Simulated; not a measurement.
# LiRb2Cl4O2, r2SCAN: a self-consistent calculation at fixed positions

Program: an electronic-structure code (development build), plane waves with its own PAW datasets. The cell is a known structure type with other elements put in, then strained and with its atoms displaced. It was generated, and needn't be a real material.

## Input

Lengths are in Å, energies in eV and positions fractional. Keys for the starting density, mixing and convergence are left out.

```yaml
crystal:
  lattice:
    - [5.590826, 4.055982, -0.107309]
    - [5.35384, -3.697923, 0.166247]
    - [0.428978, 0.214019, -5.562071]
  atoms:
    - { symbol: Li, position: [0.511965, 0.478831, 0.512931] }
    - { symbol: Rb, position: [0.81969, 0.862174, 0.799315] }
    - { symbol: Rb, position: [0.149466, 0.124753, 0.173919] }
    - { symbol: Cl, position: [0.882736, 0.34722, 0.703572] }
    - { symbol: Cl, position: [0.645484, 0.124396, 0.290383] }
    - { symbol: Cl, position: [0.141997, 0.611059, 0.292698] }
    - { symbol: Cl, position: [0.35397, 0.885198, 0.731266] }
    - { symbol: O, position: [0.355094, 0.388413, 0.740507] }
    - { symbol: O, position: [0.606861, 0.600981, 0.23326] }
kpoints:
  mp_grid: { grid: [3, 3, 3], shift: [0.5, 0.0, 0.5] }
magnetization:
  spin_polarized: false
scf:
  occupations: { method: fermi_dirac }
  lower_state_search: "off"
hamiltonian:
  pseudopotentials: { kind: paw }
  xc: r2scan
basis:
  ecutwfc: 500
```

## Result

- Free energy: -12231.1581 eV per cell, -1359.0176 eV per atom (its zero depends on the PAW datasets)
- Energy extrapolated to zero smearing: -12230.8383 eV per cell
- Valence electrons: 61
- k-points at the start of the run: 14
- Spin: not polarised

Electrons near each atom are the smooth valence density's integral over a sphere (radii in Å: Li 1.40, Rb 1.40, Cl 1.28, O 0.95). The spheres may overlap, only waves up to 11 Å⁻¹ are summed, and the values aren't ionic charges.

| Atom | Electrons |
|---|---|
| Li 1 | 3.49 |
| Rb 2 | 7.46 |
| Rb 3 | 7.47 |
| Cl 4 | 6.05 |
| Cl 5 | 6.05 |
| Cl 6 | 6.00 |
| Cl 7 | 6.05 |
| O 8 | 5.21 |
| O 9 | 5.19 |

Long-wave Fourier components of the smooth valence density, as its integral over the cell times exp(-iG·r), in electrons:

| h k l | d, Å | Re | Im |
|---|---|---|---|
| 1 0 0 | 6.484 | -2.15 | -0.71 |
| 0 1 0 | 6.139 | -0.92 | -1.59 |
| 0 0 1 | 5.554 | -2.21 | 0.80 |
| 1 1 0 | 5.452 | 1.69 | -0.24 |
| 1 0 1 | 4.444 | 2.20 | -0.19 |
| 0 1 -1 | 4.157 | 6.50 | -0.07 |
| 0 1 1 | 4.081 | 4.27 | 2.21 |
| 1 1 1 | 4.030 | -4.63 | -5.07 |
| 1 0 -1 | 4.023 | 4.30 | -1.02 |
| 1 -1 0 | 3.864 | 4.30 | 2.65 |
| 1 1 -1 | 3.764 | -1.93 | 0.12 |
| 2 1 0 | 3.365 | -5.93 | -0.53 |
| 1 -1 1 | 3.284 | 3.61 | 0.13 |
| 2 0 0 | 3.242 | -4.96 | -1.08 |

This state isn't known to be the ground state.
